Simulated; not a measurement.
# K2I2F2, a composed functional: a self-consistent calculation at fixed positions

Program: an electronic-structure code (development build), plane waves with its own PAW datasets. The cell is a known structure type with other elements put in, at an estimated volume. It was generated, and needn't be a real material.

## Input

Lengths are in Å, energies in eV and positions fractional. Keys for the starting density, mixing and convergence are left out.

```yaml
crystal:
  lattice:
    - [4.668863, 0.0, 0.0]
    - [0.0, 4.668863, 0.0]
    - [0.0, 0.0, 7.987427]
  atoms:
    - { symbol: K, position: [0.25, 0.25, 0.1704] }
    - { symbol: K, position: [0.75, 0.75, 0.8296] }
    - { symbol: I, position: [0.25, 0.25, 0.6522] }
    - { symbol: I, position: [0.75, 0.75, 0.3478] }
    - { symbol: F, position: [0.75, 0.25, 0.0] }
    - { symbol: F, position: [0.25, 0.75, 0.0] }
kpoints:
  mp_grid: { grid: [4, 4, 3], shift: [0.0, 0.0, 0.5] }
magnetization:
  spin_polarized: false
scf:
  occupations: { method: cold, width: 0.0913 }
  lower_state_search: "off"
hamiltonian:
  pseudopotentials: { kind: paw }
  xc:
    exchange: { pbe: { weight: 1.0, kappa: 0.946, mu: 0.1533 } }
    correlation: pbe
basis:
  ecutwfc: 420
```

## Result

- Free energy: -19555.0124 eV per cell, -3259.1687 eV per atom (its zero depends on the PAW datasets)
- Energy extrapolated to zero smearing: -19555.0070 eV per cell
- Valence electrons: 66
- k-points at the start of the run: 12
- Spin: not polarised

Electrons near each atom are the smooth valence density's integral over a sphere (radii in Å: K 1.40, I 1.40, F 0.96). The spheres may overlap, only waves up to 11 Å⁻¹ are summed, and the values aren't ionic charges.

| Atom | Electrons |
|---|---|
| K 1 | 7.84 |
| K 2 | 7.84 |
| I 3 | 14.92 |
| I 4 | 14.92 |
| F 5 | 6.59 |
| F 6 | 6.59 |

Long-wave Fourier components of the smooth valence density, as its integral over the cell times exp(-iG·r), in electrons:

| h k l | d, Å | Re | Im |
|---|---|---|---|
| 0 0 1 | 7.987 | 3.58 | 0.00 |
| 0 1 1 | 4.031 | 9.23 | 0.00 |
| 0 1 -1 | 4.031 | -9.23 | 0.00 |
| 1 0 1 | 4.031 | 9.23 | 0.00 |
| 1 0 -1 | 4.031 | -9.23 | 0.00 |
| 0 0 2 | 3.994 | -2.43 | 0.00 |
| 1 1 0 | 3.301 | -21.0 | 0.00 |
| 1 -1 0 | 3.301 | 21.0 | 0.00 |
| 1 1 1 | 3.051 | 18.0 | 0.00 |
| 1 1 -1 | 3.051 | 18.0 | 0.00 |
| 1 -1 1 | 3.051 | -18.0 | 0.00 |
| 1 -1 -1 | 3.051 | -18.0 | 0.00 |
| 0 1 2 | 3.035 | -27.8 | 0.00 |
| 0 1 -2 | 3.035 | 27.8 | 0.00 |

This state isn't known to be the ground state.
